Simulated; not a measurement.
# Te6Ag2Cs2, PBEsol: a self-consistent calculation at fixed positions

Program: an electronic-structure code (development build), plane waves with its own PAW datasets. The cell is a known structure type with other elements put in, at an estimated volume. It was generated, and needn't be a real material.

## Input

Lengths are in Å, energies in eV and positions fractional. Keys for the starting density, mixing and convergence are left out.

```yaml
crystal:
  lattice:
    - [-3.865641, 3.865641, 5.075553]
    - [3.865641, -3.865641, 5.075553]
    - [3.865641, 3.865641, -5.075553]
  atoms:
    - { symbol: Te, position: [0.73, 0.23, 0.96] }
    - { symbol: Te, position: [0.23, 0.27, 0.5] }
    - { symbol: Te, position: [0.27, 0.77, 0.04] }
    - { symbol: Te, position: [0.77, 0.73, 0.5] }
    - { symbol: Ag, position: [0.5, 0.0, 0.5] }
    - { symbol: Ag, position: [0.0, 0.5, 0.5] }
    - { symbol: Cs, position: [0.25, 0.25, 0.0] }
    - { symbol: Cs, position: [0.75, 0.75, 0.0] }
    - { symbol: Te, position: [0.75, 0.25, 0.5] }
    - { symbol: Te, position: [0.25, 0.75, 0.5] }
kpoints:
  mp_grid: { grid: [3, 3, 4], shift: [0.0, 0.0, 0.0] }
magnetization:
  spin_polarized: false
scf:
  occupations: { method: fermi_dirac }
  lower_state_search: "off"
hamiltonian:
  pseudopotentials: { kind: paw }
  xc: pbesol
basis:
  ecutwfc: 420
```

## Result

- Free energy: -67624.9310 eV per cell, -6762.4931 eV per atom (its zero depends on the PAW datasets)
- Energy extrapolated to zero smearing: -67624.7811 eV per cell
- Valence electrons: 152
- k-points at the start of the run: 14
- Spin: not polarised

Electrons near each atom are the smooth valence density's integral over a sphere (radii in Å: Te 1.40, Ag 1.40, Cs 1.40). The spheres may overlap, only waves up to 11 Å⁻¹ are summed, and the values aren't ionic charges.

| Atom | Electrons |
|---|---|
| Te 1 | 14.09 |
| Te 2 | 14.09 |
| Te 3 | 14.09 |
| Te 4 | 14.09 |
| Ag 5 | 18.49 |
| Ag 6 | 18.49 |
| Cs 7 | 6.71 |
| Cs 8 | 6.71 |
| Te 9 | 14.14 |
| Te 10 | 14.14 |

Long-wave Fourier components of the smooth valence density, as its integral over the cell times exp(-iG·r), in electrons:

| h k l | d, Å | Re | Im |
|---|---|---|---|
| 0 0 1 | 5.467 | -47.9 | 0.00 |
| 1 -1 0 | 5.467 | -47.9 | 0.00 |
| 1 1 -1 | 5.076 | 46.5 | 0.00 |
| 1 -1 1 | 3.866 | 16.8 | 0.00 |
| 1 -1 -1 | 3.866 | 16.8 | 0.00 |
| 1 1 -2 | 3.720 | -15.7 | 0.00 |
| 2 0 -1 | 3.720 | -15.7 | 0.00 |
| 0 2 -1 | 3.720 | -15.7 | 0.00 |
| 1 1 0 | 3.720 | -15.7 | 0.00 |
| 0 1 1 | 3.273 | 9.95 | 0.00 |
| 0 1 -2 | 3.273 | -9.95 | 0.00 |
| 1 0 1 | 3.273 | -9.95 | 0.00 |
| 1 0 -2 | 3.273 | 9.95 | 0.00 |
| 1 -2 0 | 3.273 | -9.95 | 0.00 |

This state isn't known to be the ground state.
